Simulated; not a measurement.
# Si2Ru6Y6, PBE: a self-consistent calculation at fixed positions

Program: an electronic-structure code (development build), plane waves with its own PAW datasets. The cell is a known structure type with other elements put in, at an estimated volume. It was generated, and needn't be a real material.

## Input

Lengths are in Å, energies in eV and positions fractional. Keys for the starting density, mixing and convergence are left out.

```yaml
crystal:
  lattice:
    - [4.194772, 0.0, 0.0]
    - [2.097386, -5.174371, 0.0]
    - [0.0, 0.0, -13.317223]
  atoms:
    - { symbol: Si, position: [0.0, 0.0, 0.0] }
    - { symbol: Si, position: [0.0, 0.0, 0.5] }
    - { symbol: Ru, position: [0.6912, 0.6176, 0.75] }
    - { symbol: Ru, position: [0.3088, 0.3824, 0.25] }
    - { symbol: "Y", position: [0.0017, 0.9966, 0.75] }
    - { symbol: "Y", position: [0.9983, 0.0034, 0.25] }
    - { symbol: Ru, position: [0.5714, 0.8572, 0.9114] }
    - { symbol: Ru, position: [0.4286, 0.1428, 0.4114] }
    - { symbol: Ru, position: [0.4286, 0.1428, 0.0886] }
    - { symbol: Ru, position: [0.5714, 0.8572, 0.5886] }
    - { symbol: "Y", position: [0.289, 0.422, 0.8959] }
    - { symbol: "Y", position: [0.711, 0.578, 0.3959] }
    - { symbol: "Y", position: [0.711, 0.578, 0.1041] }
    - { symbol: "Y", position: [0.289, 0.422, 0.6041] }
kpoints:
  mp_grid: { grid: [5, 4, 2], shift: [0.5, 0.0, 0.5] }
magnetization:
  spin_polarized: false
scf:
  occupations: { method: fermi_dirac }
  lower_state_search: "off"
hamiltonian:
  pseudopotentials: { kind: paw }
  xc: pbe
basis:
  ecutwfc: 420
```

## Result

- Free energy: -59642.3025 eV per cell, -4260.1645 eV per atom (its zero depends on the PAW datasets)
- Energy extrapolated to zero smearing: -59642.0857 eV per cell
- Valence electrons: 170
- k-points at the start of the run: 11
- Spin: not polarised

Electrons near each atom are the smooth valence density's integral over a sphere (radii in Å: Si 1.40, Ru 1.40, Y 1.40). The spheres may overlap, only waves up to 11 Å⁻¹ are summed, and the values aren't ionic charges.

| Atom | Electrons |
|---|---|
| Si 1 | 3.48 |
| Si 2 | 3.48 |
| Ru 3 | 15.30 |
| Ru 4 | 15.30 |
| Y 5 | 8.94 |
| Y 6 | 8.94 |
| Ru 7 | 15.33 |
| Ru 8 | 15.33 |
| Ru 9 | 15.33 |
| Ru 10 | 15.33 |
| Y 11 | 8.92 |
| Y 12 | 8.92 |
| Y 13 | 8.92 |
| Y 14 | 8.92 |

Long-wave Fourier components of the smooth valence density, as its integral over the cell times exp(-iG·r), in electrons:

| h k l | d, Å | Re | Im |
|---|---|---|---|
| 0 0 2 | 6.659 | -5.98 | 0.00 |
| 0 1 0 | 5.174 | 6.33 | 0.00 |
| 0 1 1 | 4.823 | -30.5 | 0.00 |
| 0 1 -1 | 4.823 | 30.5 | 0.00 |
| 0 1 2 | 4.086 | 14.8 | 0.00 |
| 0 1 -2 | 4.086 | 14.8 | 0.00 |
| 1 0 0 | 3.888 | -40.2 | 0.00 |
| 1 1 0 | 3.888 | -40.2 | 0.00 |
| 1 0 1 | 3.732 | -16.3 | 0.00 |
| 1 0 -1 | 3.732 | 16.3 | 0.00 |
| 1 1 1 | 3.732 | 16.3 | 0.00 |
| 1 1 -1 | 3.732 | -16.3 | 0.00 |
| 0 1 3 | 3.369 | -8.27 | 0.00 |
| 0 1 -3 | 3.369 | 8.27 | 0.00 |

This state isn't known to be the ground state.
